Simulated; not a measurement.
# Os2Li2Sb8, a composed functional: a self-consistent calculation at fixed positions

Program: an electronic-structure code (development build), plane waves with its own PAW datasets. The cell is a known structure type with other elements put in, at an estimated volume. It was generated, and needn't be a real material.

## Input

Lengths are in Å, energies in eV and positions fractional. Keys for the starting density, mixing and convergence are left out.

```yaml
crystal:
  lattice:
    - [0.0, 6.705517, 0.0]
    - [6.705517, 0.0, 0.0]
    - [3.352759, 3.352759, -5.771519]
  atoms:
    - { symbol: Os, position: [0.25, 0.25, 0.5] }
    - { symbol: Os, position: [0.75, 0.75, 0.5] }
    - { symbol: Li, position: [0.0, 0.0, 0.0] }
    - { symbol: Li, position: [0.5, 0.5, 0.0] }
    - { symbol: Sb, position: [0.7095, 0.5245, 0.266] }
    - { symbol: Sb, position: [0.5245, 0.0245, 0.266] }
    - { symbol: Sb, position: [0.0245, 0.2095, 0.266] }
    - { symbol: Sb, position: [0.2095, 0.7095, 0.266] }
    - { symbol: Sb, position: [0.7905, 0.2905, 0.734] }
    - { symbol: Sb, position: [0.9755, 0.7905, 0.734] }
    - { symbol: Sb, position: [0.4755, 0.9755, 0.734] }
    - { symbol: Sb, position: [0.2905, 0.4755, 0.734] }
kpoints:
  mp_grid: { grid: [3, 3, 3], shift: [0.0, 0.0, 0.5] }
magnetization:
  spin_polarized: false
scf:
  occupations: { method: fermi_dirac, width: 0.0259 }
  lower_state_search: "off"
hamiltonian:
  pseudopotentials: { kind: paw }
  xc: { exchange: { b88: 0.63, rpw86: 0.37 }, correlation: lyp }
basis:
  ecutwfc: 420
```

## Result

- Free energy: -75352.6368 eV per cell, -6279.3864 eV per atom (its zero depends on the PAW datasets)
- Energy extrapolated to zero smearing: -75352.6308 eV per cell
- Valence electrons: 158
- k-points at the start of the run: 6
- Spin: not polarised

Electrons near each atom are the smooth valence density's integral over a sphere (radii in Å: Os 1.40, Li 1.40, Sb 1.40). The spheres may overlap, only waves up to 11 Å⁻¹ are summed, and the values aren't ionic charges.

| Atom | Electrons |
|---|---|
| Os 1 | 14.77 |
| Os 2 | 14.77 |
| Li 3 | 2.77 |
| Li 4 | 2.77 |
| Sb 5 | 13.16 |
| Sb 6 | 13.16 |
| Sb 7 | 13.16 |
| Sb 8 | 13.16 |
| Sb 9 | 13.16 |
| Sb 10 | 13.16 |
| Sb 11 | 13.16 |
| Sb 12 | 13.16 |

Long-wave Fourier components of the smooth valence density, as its integral over the cell times exp(-iG·r), in electrons:

| h k l | d, Å | Re | Im |
|---|---|---|---|
| 0 0 1 | 5.771 | -32.4 | 0.00 |
| 1 1 1 | 4.742 | 1.54 | 0.00 |
| 1 -1 0 | 4.742 | 1.54 | 0.00 |
| 1 1 0 | 3.664 | -15.2 | 0.00 |
| 1 -1 1 | 3.664 | -15.2 | 0.00 |
| 1 1 2 | 3.664 | -15.2 | 0.00 |
| 1 -1 -1 | 3.664 | -15.2 | 0.00 |
| 0 2 1 | 3.353 | -6.44 | 0.00 |
| 2 0 1 | 3.353 | -6.44 | 0.00 |
| 1 2 1 | 2.902 | 35.6 | 0.00 |
| 1 2 2 | 2.902 | 35.6 | 0.00 |
| 1 -2 0 | 2.902 | -35.6 | 0.00 |
| 1 -2 -1 | 2.902 | -35.6 | 0.00 |
| 2 1 1 | 2.902 | -35.6 | 0.00 |

This state isn't known to be the ground state.
